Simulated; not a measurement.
# Ag4Te4, a composed functional: a self-consistent calculation at fixed positions

Program: an electronic-structure code (development build), plane waves with its own PAW datasets. The cell is a known structure type with other elements put in, at an estimated volume. It was generated, and needn't be a real material.

## Input

Lengths are in Å, energies in eV and positions fractional. Keys for the starting density, mixing and convergence are left out.

```yaml
crystal:
  lattice:
    - [6.664603, 0.0, 0.0]
    - [0.0, 6.196912, 0.0]
    - [0.0, 0.0, 3.943489]
  atoms:
    - { symbol: Ag, position: [0.189, 0.002, 0.25] }
    - { symbol: Ag, position: [0.811, 0.998, 0.75] }
    - { symbol: Ag, position: [0.689, 0.498, 0.75] }
    - { symbol: Ag, position: [0.311, 0.502, 0.25] }
    - { symbol: Te, position: [0.572, 0.231, 0.25] }
    - { symbol: Te, position: [0.428, 0.769, 0.75] }
    - { symbol: Te, position: [0.072, 0.269, 0.75] }
    - { symbol: Te, position: [0.928, 0.731, 0.25] }
kpoints:
  mp_grid: { grid: [3, 3, 5], shift: [0.5, 0.0, 0.0] }
magnetization:
  spin_polarized: false
scf:
  occupations: { method: fermi_dirac }
  lower_state_search: "off"
hamiltonian:
  pseudopotentials: { kind: paw }
  xc:
    exchange: { pbe: { weight: 1.0, kappa: 0.974, mu: 0.177 } }
    correlation: pbesol
basis:
  ecutwfc: 420
```

## Result

- Free energy: -58081.2311 eV per cell, -7260.1539 eV per atom (its zero depends on the PAW datasets)
- Energy extrapolated to zero smearing: -58081.1685 eV per cell
- Valence electrons: 140
- k-points at the start of the run: 12
- Spin: not polarised

Electrons near each atom are the smooth valence density's integral over a sphere (radii in Å: Ag 1.40, Te 1.40). The spheres may overlap, only waves up to 11 Å⁻¹ are summed, and the values aren't ionic charges.

| Atom | Electrons |
|---|---|
| Ag 1 | 18.38 |
| Ag 2 | 18.38 |
| Ag 3 | 18.38 |
| Ag 4 | 18.38 |
| Te 5 | 14.32 |
| Te 6 | 14.32 |
| Te 7 | 14.32 |
| Te 8 | 14.32 |

Long-wave Fourier components of the smooth valence density, as its integral over the cell times exp(-iG·r), in electrons:

| h k l | d, Å | Re | Im |
|---|---|---|---|
| 1 1 0 | 4.538 | 18.1 | 0.00 |
| 1 -1 0 | 4.538 | 18.1 | 0.00 |
| 1 0 1 | 3.394 | -32.5 | 0.00 |
| 1 0 -1 | 3.394 | 32.5 | 0.00 |
| 2 0 0 | 3.332 | -13.6 | 0.00 |
| 0 2 0 | 3.099 | 14.1 | 0.00 |
| 1 1 1 | 2.977 | 33.1 | 0.00 |
| 1 1 -1 | 2.977 | -33.1 | 0.00 |
| 1 -1 1 | 2.977 | -33.1 | 0.00 |
| 1 -1 -1 | 2.977 | 33.1 | 0.00 |
| 2 1 0 | 2.935 | -29.2 | 0.00 |
| 2 -1 0 | 2.935 | 29.2 | 0.00 |
| 1 2 0 | 2.810 | 2.56 | 0.00 |
| 1 -2 0 | 2.810 | -2.56 | 0.00 |

This state isn't known to be the ground state.
